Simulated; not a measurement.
# Ge8Cr4Pt4, PBE: a self-consistent calculation at fixed positions

Program: an electronic-structure code (development build), plane waves with its own PAW datasets. The cell is disordered. It was generated, and needn't be a real material.

## Input

Lengths are in Å, energies in eV and positions fractional. Keys for the starting density, mixing and convergence are left out.

```yaml
crystal:
  lattice:
    - [4.790109, -0.725747, 0.1153]
    - [0.416003, 8.806166, -1.206931]
    - [-0.5563, -0.087582, 6.628624]
  atoms:
    - { symbol: Ge, position: [0.611238, 0.551591, 0.267536] }
    - { symbol: Ge, position: [0.104749, 0.665729, 0.316918] }
    - { symbol: Ge, position: [0.458112, 0.207357, 0.327788] }
    - { symbol: Ge, position: [0.903476, 0.777699, 0.02012] }
    - { symbol: Ge, position: [0.581758, 0.014872, 0.039393] }
    - { symbol: Ge, position: [0.447019, 0.451044, 0.574439] }
    - { symbol: Cr, position: [0.08838, 0.068797, 0.015413] }
    - { symbol: Cr, position: [0.73339, 0.029033, 0.66822] }
    - { symbol: Cr, position: [0.278305, 0.192534, 0.692311] }
    - { symbol: Cr, position: [0.761978, 0.303236, 0.927523] }
    - { symbol: Pt, position: [0.759138, 0.712506, 0.628026] }
    - { symbol: Pt, position: [0.56894, 0.839178, 0.310192] }
    - { symbol: Pt, position: [0.099806, 0.964639, 0.379386] }
    - { symbol: Pt, position: [0.287659, 0.816045, 0.763491] }
    - { symbol: Ge, position: [0.279762, 0.356399, 0.058855] }
    - { symbol: Ge, position: [0.953486, 0.450322, 0.641026] }
kpoints:
  mp_grid: { grid: [4, 2, 3], shift: [0.0, 0.5, 0.5] }
magnetization:
  spin_polarized: false
scf:
  occupations: { method: fermi_dirac }
  lower_state_search: "off"
hamiltonian:
  pseudopotentials: { kind: paw }
  xc: pbe
basis:
  ecutwfc: 420
```

## Result

- Free energy: -97956.4351 eV per cell, -6122.2772 eV per atom (its zero depends on the PAW datasets)
- Energy extrapolated to zero smearing: -97956.1452 eV per cell
- Valence electrons: 240
- k-points at the start of the run: 12
- Spin: not polarised

Electrons near each atom are the smooth valence density's integral over a sphere (radii in Å: Ge 1.40, Cr 1.40, Pt 1.40). The spheres may overlap, only waves up to 11 Å⁻¹ are summed, and the values aren't ionic charges.

| Atom | Electrons |
|---|---|
| Ge 1 | 13.19 |
| Ge 2 | 13.05 |
| Ge 3 | 13.03 |
| Ge 4 | 13.04 |
| Ge 5 | 13.27 |
| Ge 6 | 13.22 |
| Cr 7 | 13.47 |
| Cr 8 | 13.15 |
| Cr 9 | 13.25 |
| Cr 10 | 13.19 |
| Pt 11 | 17.19 |
| Pt 12 | 17.23 |
| Pt 13 | 17.02 |
| Pt 14 | 16.93 |
| Ge 15 | 13.12 |
| Ge 16 | 12.96 |

Long-wave Fourier components of the smooth valence density, as its integral over the cell times exp(-iG·r), in electrons:

| h k l | d, Å | Re | Im |
|---|---|---|---|
| 0 1 0 | 8.736 | 20.0 | 13.2 |
| 0 0 1 | 6.557 | -9.13 | -0.22 |
| 0 1 -1 | 5.698 | 3.79 | -15.4 |
| 0 1 1 | 4.884 | 27.7 | -20.4 |
| 1 0 0 | 4.806 | -10.1 | 1.28 |
| 1 -1 0 | 4.432 | 21.7 | -20.0 |
| 0 2 0 | 4.368 | -4.72 | 12.9 |
| 1 0 -1 | 4.021 | 15.8 | -11.5 |
| 1 1 0 | 4.019 | -14.9 | 8.39 |
| 0 2 -1 | 3.936 | -3.64 | 16.4 |
| 1 0 1 | 3.746 | 3.89 | 14.5 |
| 1 -1 1 | 3.693 | -16.4 | -7.91 |
| 1 1 -1 | 3.654 | -6.82 | 5.62 |
| 1 -1 -1 | 3.651 | -0.52 | 19.8 |

This state isn't known to be the ground state.
